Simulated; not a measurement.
# BaTe2Cu2, PBE with spin-orbit coupling: a self-consistent calculation at fixed positions

Program: an electronic-structure code (development build), plane waves with its own PAW datasets. The cell is a known structure type with other elements put in, then strained and with its atoms displaced. It was generated, and needn't be a real material.

## Input

Lengths are in Å, energies in eV and positions fractional. Keys for the starting density, mixing and convergence are left out.

```yaml
crystal:
  lattice:
    - [-0.013792, 4.20124, -0.002631]
    - [4.217532, -0.013792, -0.013423]
    - [2.123775, 2.098018, -6.896779]
  atoms:
    - { symbol: Ba, position: [0.008659, 0.994152, 0.969542] }
    - { symbol: Te, position: [0.343342, 0.335299, 0.281253] }
    - { symbol: Te, position: [0.652799, 0.643105, 0.683719] }
    - { symbol: Cu, position: [0.808447, 0.330261, 0.449033], spin: 1, spin_axis: [0.2826, 0.27917, -0.91772] }
    - { symbol: Cu, position: [0.282218, 0.692003, 0.469761], spin: 1, spin_axis: [0.2826, 0.27917, -0.91772] }
kpoints:
  mp_grid: { grid: [5, 5, 3], shift: [0.5, 0.0, 0.5] }
magnetization:
  noncollinear: true
  spin_orbit: true
scf:
  occupations: { method: fermi_dirac }
hamiltonian:
  pseudopotentials: { kind: paw_fr }
  xc: pbe
basis:
  ecutwfc: 420
```

## Result

- Free energy: -33173.0406 eV per cell, -6634.6081 eV per atom (its zero depends on the PAW datasets)
- Energy extrapolated to zero smearing: -33173.0344 eV per cell
- Valence electrons: 80
- k-points at the start of the run: 75
- Spin: spinor wavefunctions, with every site's spin moment under 0.01 μB

Electrons near each atom are the smooth valence density's integral over a sphere (radii in Å: Ba 1.40, Te 1.40, Cu 1.40). The spheres may overlap, only waves up to 11 Å⁻¹ are summed, and the values aren't ionic charges.

| Atom | Electrons |
|---|---|
| Ba 1 | 7.34 |
| Te 2 | 14.51 |
| Te 3 | 14.32 |
| Cu 4 | 18.96 |
| Cu 5 | 18.88 |

Long-wave Fourier components of the smooth valence density, as the integral over the cell of the density times exp(-iG·r), in electrons:

| h k l | d, Å | Re | Im |
|---|---|---|---|
| 0 0 1 | 6.889 | -35.5 | -8.48 |
| 0 1 1 | 4.040 | 2.46 | 0.79 |
| 0 1 0 | 4.026 | -21.7 | 0.26 |
| 1 0 1 | 4.020 | -9.77 | -1.05 |
| 1 0 0 | 4.017 | -5.43 | -1.19 |
| 0 0 2 | 3.444 | 13.7 | 12.8 |
| 0 1 2 | 3.116 | 12.7 | 2.85 |
| 1 0 2 | 3.102 | 19.6 | 4.99 |
| 1 0 -1 | 3.098 | 18.1 | -0.42 |
| 0 1 -1 | 3.096 | 35.4 | -5.88 |
| 1 -1 0 | 2.986 | -4.57 | 4.50 |
| 1 1 1 | 2.967 | -4.38 | 6.72 |
| 1 -1 -1 | 2.744 | 21.4 | -12.1 |
| 1 -1 1 | 2.736 | 23.2 | 1.00 |

This state isn't known to be the ground state.
